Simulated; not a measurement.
# K2P2Mn2, a composed functional: a self-consistent calculation at fixed positions

Program: an electronic-structure code (development build), plane waves with its own PAW datasets. The cell is strained, with displaced atoms. It was generated, and needn't be a real material.

## Input

Lengths are in Å, energies in eV and positions fractional. Keys for the starting density, mixing and convergence are left out.

```yaml
crystal:
  lattice:
    - [4.213778, -0.008005, -0.021802]
    - [-0.008005, 4.088522, 0.027986]
    - [-0.039214, 0.050336, 7.455243]
  atoms:
    - { symbol: K, position: [0.970154, 0.49945, 0.646018] }
    - { symbol: K, position: [0.513727, 0.005344, 0.340856] }
    - { symbol: P, position: [0.018283, 0.530497, 0.178349] }
    - { symbol: P, position: [0.480606, 0.031185, 0.821865] }
    - { symbol: Mn, position: [0.996242, 0.998055, 0.003367] }
    - { symbol: Mn, position: [0.509296, 0.503461, 0.00282] }
kpoints:
  mp_grid: { grid: [4, 5, 3], shift: [0.5, 0.0, 0.0] }
magnetization:
  spin_polarized: false
scf:
  occupations: { method: fermi_dirac }
  lower_state_search: "off"
hamiltonian:
  pseudopotentials: { kind: paw }
  xc: { exchange: rpbe, correlation: pbe }
basis:
  ecutwfc: 420
```

## Result

- Free energy: -12409.5466 eV per cell, -2068.2578 eV per atom (its zero depends on the PAW datasets)
- Energy extrapolated to zero smearing: -12409.4068 eV per cell
- Valence electrons: 58
- k-points at the start of the run: 30
- Spin: not polarised

Electrons near each atom are the smooth valence density's integral over a sphere (radii in Å: K 1.40, P 1.39, Mn 1.40). The spheres may overlap, only waves up to 11 Å⁻¹ are summed, and the values aren't ionic charges.

| Atom | Electrons |
|---|---|
| K 1 | 7.90 |
| K 2 | 7.92 |
| P 3 | 4.65 |
| P 4 | 4.58 |
| Mn 5 | 14.48 |
| Mn 6 | 14.46 |

Long-wave Fourier components of the smooth valence density, as its integral over the cell times exp(-iG·r), in electrons:

| h k l | d, Å | Re | Im |
|---|---|---|---|
| 0 0 1 | 7.454 | 22.8 | -0.93 |
| 1 0 0 | 4.214 | -0.07 | 2.03 |
| 0 1 0 | 4.088 | -0.01 | 0.17 |
| 0 0 2 | 3.727 | 15.7 | -1.24 |
| 1 0 -1 | 3.685 | 0.09 | -5.10 |
| 1 0 1 | 3.652 | -0.74 | 4.60 |
| 0 1 1 | 3.605 | 1.14 | -4.59 |
| 0 1 -1 | 3.564 | -0.34 | 5.62 |
| 1 -1 0 | 2.940 | 7.28 | -1.63 |
| 1 1 0 | 2.929 | 7.29 | -0.11 |
| 1 0 -2 | 2.806 | 0.23 | 11.8 |
| 1 0 2 | 2.777 | 1.26 | -10.4 |
| 0 1 2 | 2.773 | -0.13 | 11.3 |
| 1 -1 -1 | 2.751 | 22.7 | -0.08 |

This state isn't known to be the ground state.
